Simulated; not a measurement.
# La2Se6Yb2, r2SCAN +U: a self-consistent calculation at fixed positions

Program: an electronic-structure code (development build), plane waves with its own PAW datasets. The cell is strained, with displaced atoms. It was generated, and needn't be a real material.

## Input

Lengths are in Å, energies in eV and positions fractional. Keys for the starting density, mixing and convergence are left out.

```yaml
crystal:
  lattice:
    - [4.037483, -0.026968, -0.066313]
    - [2.062212, -6.497984, 0.023294]
    - [0.162159, 0.085637, -9.967913]
  atoms:
    - { symbol: La, position: [0.762916, 0.47776, 0.728581] }
    - { symbol: La, position: [0.324054, 0.488302, 0.253054] }
    - { symbol: Se, position: [0.091473, 0.818258, 0.765525] }
    - { symbol: Se, position: [0.984048, 0.145221, 0.274711] }
    - { symbol: Yb, position: [0.981937, 0.051604, 0.996461], spin: 1.0 }
    - { symbol: Yb, position: [0.996905, 0.996893, 0.520341], spin: -1.0 }
    - { symbol: Se, position: [0.338172, 0.282225, 0.944687] }
    - { symbol: Se, position: [0.693703, 0.713585, 0.41788] }
    - { symbol: Se, position: [0.635136, 0.70022, 0.052946] }
    - { symbol: Se, position: [0.350639, 0.307505, 0.578278] }
kpoints:
  mp_grid: { grid: [5, 3, 2], shift: [0.0, 0.5, 0.5] }
magnetization:
  spin_polarized: true
scf:
  occupations: { method: fermi_dirac }
hamiltonian:
  pseudopotentials: { kind: paw }
  xc: r2scan
  hubbard:
    projectors: all-electron-ortho-atomic
    sites: [{ species: Yb, l: f, u: 6.03, j: 0.87 }]
basis:
  ecutwfc: 500
```

## Result

- Free energy: -73027.9571 eV per cell, -7302.7957 eV per atom (its zero depends on the PAW datasets)
- Energy extrapolated to zero smearing: -73027.9054 eV per cell
- Valence electrons: 166
- k-points at the start of the run: 15
- Spin: collinear
- Total spin moment of the cell: about 0.2 μB

Electrons near each atom are the smooth valence density's integral over a sphere (radii in Å: La 1.40, Se 1.40, Yb 1.40). The spheres may overlap, only waves up to 11 Å⁻¹ are summed, and the values aren't ionic charges. The spin moments are the program's own, from other spheres that don't overlap.

| Atom | Electrons | Spin moment, μB |
|---|---|---|
| La 1 | 8.22 | 0.00 |
| La 2 | 8.14 | 0.00 |
| Se 3 | 15.21 | -0.01 |
| Se 4 | 15.22 | -0.01 |
| Yb 5 | 21.95 | 0.94 |
| Yb 6 | 21.92 | -0.76 |
| Se 7 | 15.29 | 0.00 |
| Se 8 | 15.16 | -0.01 |
| Se 9 | 15.03 | 0.01 |
| Se 10 | 15.30 | -0.01 |

Long-wave Fourier components of the smooth valence density, as the integral over the cell of the density times exp(-iG·r), in electrons:

| h k l | d, Å | Re | Im |
|---|---|---|---|
| 0 0 1 | 9.963 | -0.11 | 3.30 |
| 0 1 0 | 6.483 | 24.3 | -6.23 |
| 0 1 -1 | 5.478 | 1.06 | -4.60 |
| 0 1 1 | 5.391 | -1.28 | -4.27 |
| 0 0 2 | 4.981 | 35.1 | 1.73 |
| 0 1 -2 | 3.984 | 29.5 | -9.31 |
| 0 1 2 | 3.917 | 21.1 | -3.53 |
| 1 1 0 | 3.869 | 25.2 | -4.52 |
| 1 0 0 | 3.838 | 30.9 | -2.13 |
| 1 1 1 | 3.639 | -20.0 | -3.28 |
| 1 0 1 | 3.626 | 10.2 | 0.54 |
| 1 1 -1 | 3.575 | 19.6 | -10.8 |
| 1 0 -1 | 3.539 | -19.4 | -4.84 |
| 0 0 3 | 3.321 | 16.1 | 7.46 |

This state isn't known to be the ground state.
